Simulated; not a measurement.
# Ga3Mg3La3, r2SCAN: a self-consistent calculation at fixed positions

Program: an electronic-structure code (development build), plane waves with its own PAW datasets. The cell is a known structure type with other elements put in, at an estimated volume, with no exact symmetry. It was generated, and needn't be a real material.

## Input

Lengths are in Å, energies in eV and positions fractional. Keys for the starting density, mixing and convergence are left out.

```yaml
crystal:
  lattice:
    - [7.70506614, 0.0355367, -0.01038596]
    - [-3.82175681, 6.65551155, -0.02189813]
    - [-0.00627937, -0.01891271, 4.64867216]
  atoms:
    - { symbol: Ga, position: [0.30182, 0.659296, 0.472909] }
    - { symbol: Ga, position: [0.688681, 0.330283, 0.459052] }
    - { symbol: Ga, position: [0.016543, 0.015436, 0.993958] }
    - { symbol: Mg, position: [0.276233, 0.013393, 0.534272] }
    - { symbol: Mg, position: [0.763126, 0.768826, 0.504725] }
    - { symbol: Mg, position: [0.982296, 0.24484, 0.490061] }
    - { symbol: La, position: [0.588792, 0.027117, 0.983] }
    - { symbol: La, position: [0.438747, 0.42327, 0.014273] }
    - { symbol: La, position: [0.009157, 0.565465, 0.024823] }
kpoints:
  mp_grid: { grid: [3, 3, 4], shift: [0.5, 0.0, 0.0] }
magnetization:
  spin_polarized: false
scf:
  occupations: { method: fermi_dirac, width: 0.0163 }
  lower_state_search: "off"
hamiltonian:
  pseudopotentials: { kind: paw }
  xc: r2scan
basis:
  ecutwfc: 500
```

## Result

- Free energy: -35948.0850 eV per cell, -3994.2317 eV per atom (its zero depends on the PAW datasets)
- Energy extrapolated to zero smearing: -35948.0845 eV per cell
- Valence electrons: 102
- k-points at the start of the run: 19
- Spin: not polarised

Electrons near each atom are the smooth valence density's integral over a sphere (radii in Å: Ga 1.40, Mg 1.40, La 1.40). The spheres may overlap, only waves up to 11 Å⁻¹ are summed, and the values aren't ionic charges.

| Atom | Electrons |
|---|---|
| Ga 1 | 12.06 |
| Ga 2 | 12.16 |
| Ga 3 | 11.94 |
| Mg 4 | 8.88 |
| Mg 5 | 8.81 |
| Mg 6 | 8.95 |
| La 7 | 8.18 |
| La 8 | 8.15 |
| La 9 | 8.20 |

Long-wave Fourier components of the smooth valence density, as its integral over the cell times exp(-iG·r), in electrons:

| h k l | d, Å | Re | Im |
|---|---|---|---|
| 1 0 0 | 6.699 | 5.11 | 0.45 |
| 0 1 0 | 6.673 | 2.96 | -4.41 |
| 1 -1 0 | 6.646 | -3.04 | -0.26 |
| 0 0 1 | 4.649 | -15.0 | -3.76 |
| 1 1 0 | 3.868 | 16.5 | -3.98 |
| 2 -1 0 | 3.852 | 13.7 | 9.03 |
| 1 -2 0 | 3.837 | 18.1 | -7.58 |
| 1 0 -1 | 3.831 | 3.99 | -1.56 |
| 0 1 -1 | 3.829 | 8.40 | -7.62 |
| 1 -1 1 | 3.812 | 12.4 | 2.00 |
| 1 0 1 | 3.808 | 7.45 | -1.00 |
| 1 -1 -1 | 3.806 | 10.6 | -4.13 |
| 0 1 1 | 3.800 | 6.06 | 4.68 |
| 2 0 0 | 3.350 | -2.32 | 0.86 |

This state isn't known to be the ground state.
